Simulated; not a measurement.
# SeRu3, a composed functional: a self-consistent calculation at fixed positions

Program: an electronic-structure code (development build), plane waves with its own PAW datasets. The cell is a known structure type with other elements put in, then strained and with its atoms displaced. It was generated, and needn't be a real material.

## Input

Lengths are in Å, energies in eV and positions fractional. Keys for the starting density, mixing and convergence are left out.

```yaml
crystal:
  lattice:
    - [3.957784, -0.019879, 0.018898]
    - [-0.019879, 3.894271, -0.061739]
    - [0.018898, -0.061739, 3.905215]
  atoms:
    - { symbol: Se, position: [0.97182, 0.962262, 0.998426] }
    - { symbol: Ru, position: [0.978919, 0.502101, 0.493924] }
    - { symbol: Ru, position: [0.454887, 0.937132, 0.521962] }
    - { symbol: Ru, position: [0.446685, 0.533139, 0.971306] }
kpoints:
  mp_grid: { grid: [3, 3, 3], shift: [0, 0, 0] }
magnetization:
  spin_polarized: false
scf:
  occupations: { method: fermi_dirac }
hamiltonian:
  pseudopotentials: { kind: paw }
  xc:
    exchange: pbe
    correlation: pbe
    exx: { coeff: 0.261, omega: 0.185 }
basis:
  ecutwfc: 420
```

## Result

The hybrid ran on the mesh above. Its free energy and density were then corrected to a 5×5×5 mesh, by adding the change that a PBE run showed between the two meshes.

- Free energy: -23108.8626 eV per cell, -5777.2157 eV per atom (its zero depends on the PAW datasets)
- Valence electrons: 64
- k-points at the start of the run: 14
- Spin: not polarised

Electrons near each atom are the smooth valence density's integral over a sphere (radii in Å: Se 1.40, Ru 1.40). The spheres may overlap, only waves up to 11 Å⁻¹ are summed, and the values aren't ionic charges.

| Atom | Electrons |
|---|---|
| Se 1 | 15.18 |
| Ru 2 | 15.28 |
| Ru 3 | 15.34 |
| Ru 4 | 15.37 |

Long-wave Fourier components of the smooth valence density, as its integral over the cell times exp(-iG·r), in electrons:

| h k l | d, Å | Re | Im |
|---|---|---|---|
| 1 0 0 | 3.958 | 1.50 | -3.45 |
| 0 0 1 | 3.904 | 0.58 | 3.42 |
| 0 1 0 | 3.893 | -0.35 | 10.1 |
| 0 1 -1 | 2.801 | 2.94 | 0.68 |
| 1 0 1 | 2.792 | 2.29 | -2.77 |
| 1 -1 0 | 2.789 | 0.08 | 3.80 |
| 1 0 -1 | 2.766 | 0.50 | 3.17 |
| 1 1 0 | 2.761 | 2.43 | -1.44 |
| 0 1 1 | 2.714 | 1.33 | 0.67 |
| 1 -1 1 | 2.301 | 28.1 | 3.88 |
| 1 1 -1 | 2.272 | 26.8 | 8.71 |
| 1 -1 -1 | 2.239 | 28.7 | 2.82 |
| 1 1 1 | 2.238 | 27.1 | 10.2 |
| 2 0 0 | 1.979 | 21.8 | 10.7 |

This state isn't known to be the ground state.
